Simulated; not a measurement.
# In2Ag4Tb2, r2SCAN: a self-consistent calculation at fixed positions

Program: an electronic-structure code (development build), plane waves with its own PAW datasets. The cell is disordered. It was generated, and needn't be a real material.

## Input

Lengths are in Å, energies in eV and positions fractional. Keys for the starting density, mixing and convergence are left out.

```yaml
crystal:
  lattice:
    - [5.202717, -0.427964, -0.466039]
    - [-0.563327, 6.089356, -0.260137]
    - [-0.902959, 0.645941, 6.032514]
  atoms:
    - { symbol: In, position: [0.311668, 0.012119, 0.130502] }
    - { symbol: In, position: [0.972134, 0.700723, 0.278031] }
    - { symbol: Ag, position: [0.855826, 0.83347, 0.845838] }
    - { symbol: Ag, position: [0.337668, 0.707373, 0.858175] }
    - { symbol: Ag, position: [0.610469, 0.383827, 0.059809] }
    - { symbol: Ag, position: [0.925549, 0.374367, 0.781401] }
    - { symbol: Tb, position: [0.500756, 0.585821, 0.454097] }
    - { symbol: Tb, position: [0.189494, 0.096947, 0.557513] }
kpoints:
  mp_grid: { grid: [4, 3, 3], shift: [0.5, 0.5, 0.0] }
magnetization:
  spin_polarized: false
scf:
  occupations: { method: fermi_dirac }
  lower_state_search: standard
hamiltonian:
  pseudopotentials: { kind: paw }
  xc: r2scan
basis:
  ecutwfc: 500
```

## Result

- Free energy: -61540.5624 eV per cell, -7692.5703 eV per atom (its zero depends on the PAW datasets)
- Energy extrapolated to zero smearing: -61540.3698 eV per cell
- Valence electrons: 140
- k-points at the start of the run: 18
- Spin: not polarised

Electrons near each atom are the smooth valence density's integral over a sphere (radii in Å: In 1.40, Ag 1.40, Tb 1.40). The spheres may overlap, only waves up to 11 Å⁻¹ are summed, and the values aren't ionic charges.

| Atom | Electrons |
|---|---|
| In 1 | 11.71 |
| In 2 | 11.76 |
| Ag 3 | 18.22 |
| Ag 4 | 18.26 |
| Ag 5 | 18.20 |
| Ag 6 | 18.10 |
| Tb 7 | 16.89 |
| Tb 8 | 16.84 |

Long-wave Fourier components of the smooth valence density, as its integral over the cell times exp(-iG·r), in electrons:

| h k l | d, Å | Re | Im |
|---|---|---|---|
| 0 1 0 | 6.029 | -13.5 | 16.5 |
| 0 0 1 | 5.947 | 14.2 | 19.7 |
| 1 0 0 | 5.023 | 0.20 | -5.31 |
| 1 0 -1 | 4.373 | -0.26 | -3.57 |
| 0 1 1 | 4.315 | -5.04 | 3.85 |
| 1 -1 0 | 4.193 | 12.2 | -20.5 |
| 0 1 -1 | 4.157 | -1.05 | 3.24 |
| 1 -1 -1 | 3.850 | 4.98 | -4.62 |
| 1 1 0 | 3.594 | 18.4 | -23.4 |
| 1 0 1 | 3.460 | -5.88 | 30.6 |
| 1 1 -1 | 3.295 | -1.99 | 14.4 |
| 1 -1 1 | 3.118 | -43.1 | -15.2 |
| 0 2 0 | 3.014 | -5.02 | 3.13 |
| 0 0 2 | 2.974 | 0.98 | 14.1 |

This state isn't known to be the ground state.
